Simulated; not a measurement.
# Na2Be2H6, PBEsol: a self-consistent calculation at fixed positions

Program: an electronic-structure code (development build), plane waves with its own PAW datasets. The cell is a crystal's, with a point defect. It was generated, and needn't be a real material.

## Input

Lengths are in Å, energies in eV and positions fractional. Keys for the starting density, mixing and convergence are left out.

```yaml
crystal:
  lattice:
    - [3.190995, -0.123554, -3.333685]
    - [-0.056544, 3.167987, 0.067011]
    - [3.050813, 0.010467, 3.193504]
  atoms:
    - { symbol: Na, position: [0.017706, 0.517908, 0.515515] }
    - { symbol: Na, position: [0.502543, 0.482385, 0.990478] }
    - { symbol: Be, position: [0.999321, 0.019698, 0.014237] }
    - { symbol: H, position: [0.491924, 0.010111, 0.479778] }
    - { symbol: H, position: [0.243139, 0.96722, 0.74357] }
    - { symbol: Be, position: [0.752082, 0.979878, 0.247921] }
    - { symbol: H, position: [0.243111, 0.976715, 0.270468] }
    - { symbol: H, position: [0.770906, 0.972377, 0.748017] }
    - { symbol: H, position: [0.982967, 0.529847, 0.993238] }
    - { symbol: H, position: [0.505713, 0.532672, 0.511137] }
kpoints:
  mp_grid: { grid: [4, 6, 4], shift: [0.5, 0.5, 0.0] }
magnetization:
  spin_polarized: false
scf:
  occupations: { method: fermi_dirac }
  lower_state_search: "off"
hamiltonian:
  pseudopotentials: { kind: paw }
  xc: pbesol
basis:
  ecutwfc: 420
```

## Result

- Free energy: -3219.0745 eV per cell, -321.9074 eV per atom (its zero depends on the PAW datasets)
- Energy extrapolated to zero smearing: -3219.0496 eV per cell
- Valence electrons: 28
- k-points at the start of the run: 48
- Spin: not polarised

Electrons near each atom are the smooth valence density's integral over a sphere (radii in Å: Na 1.40, Be 1.31, H 0.66). The spheres may overlap, only waves up to 11 Å⁻¹ are summed, and the values aren't ionic charges.

| Atom | Electrons |
|---|---|
| Na 1 | 8.78 |
| Na 2 | 8.70 |
| Be 3 | 2.87 |
| H 4 | 0.57 |
| H 5 | 0.63 |
| Be 6 | 2.21 |
| H 7 | 0.63 |
| H 8 | 0.63 |
| H 9 | 0.69 |
| H 10 | 0.58 |

Long-wave Fourier components of the smooth valence density, as its integral over the cell times exp(-iG·r), in electrons:

| h k l | d, Å | Re | Im |
|---|---|---|---|
| 1 0 0 | 4.605 | 0.65 | -0.31 |
| 0 0 1 | 4.412 | 0.31 | 0.80 |
| 1 0 -1 | 3.259 | -10.8 | 0.84 |
| 0 1 0 | 3.164 | -10.7 | 0.57 |
| 1 0 1 | 3.117 | -10.6 | 1.38 |
| 1 -1 0 | 2.677 | -0.04 | -1.15 |
| 0 1 1 | 2.575 | -0.39 | -2.30 |
| 0 1 -1 | 2.568 | -0.04 | -0.46 |
| 1 1 0 | 2.545 | 0.24 | 1.63 |
| 1 -1 -1 | 2.318 | 11.6 | -0.64 |
| 2 0 0 | 2.303 | 11.6 | -1.27 |
| 1 -1 1 | 2.260 | 10.9 | -0.86 |
| 1 1 -1 | 2.226 | 11.3 | -0.25 |
| 0 0 2 | 2.206 | 11.2 | -0.29 |

This state isn't known to be the ground state.
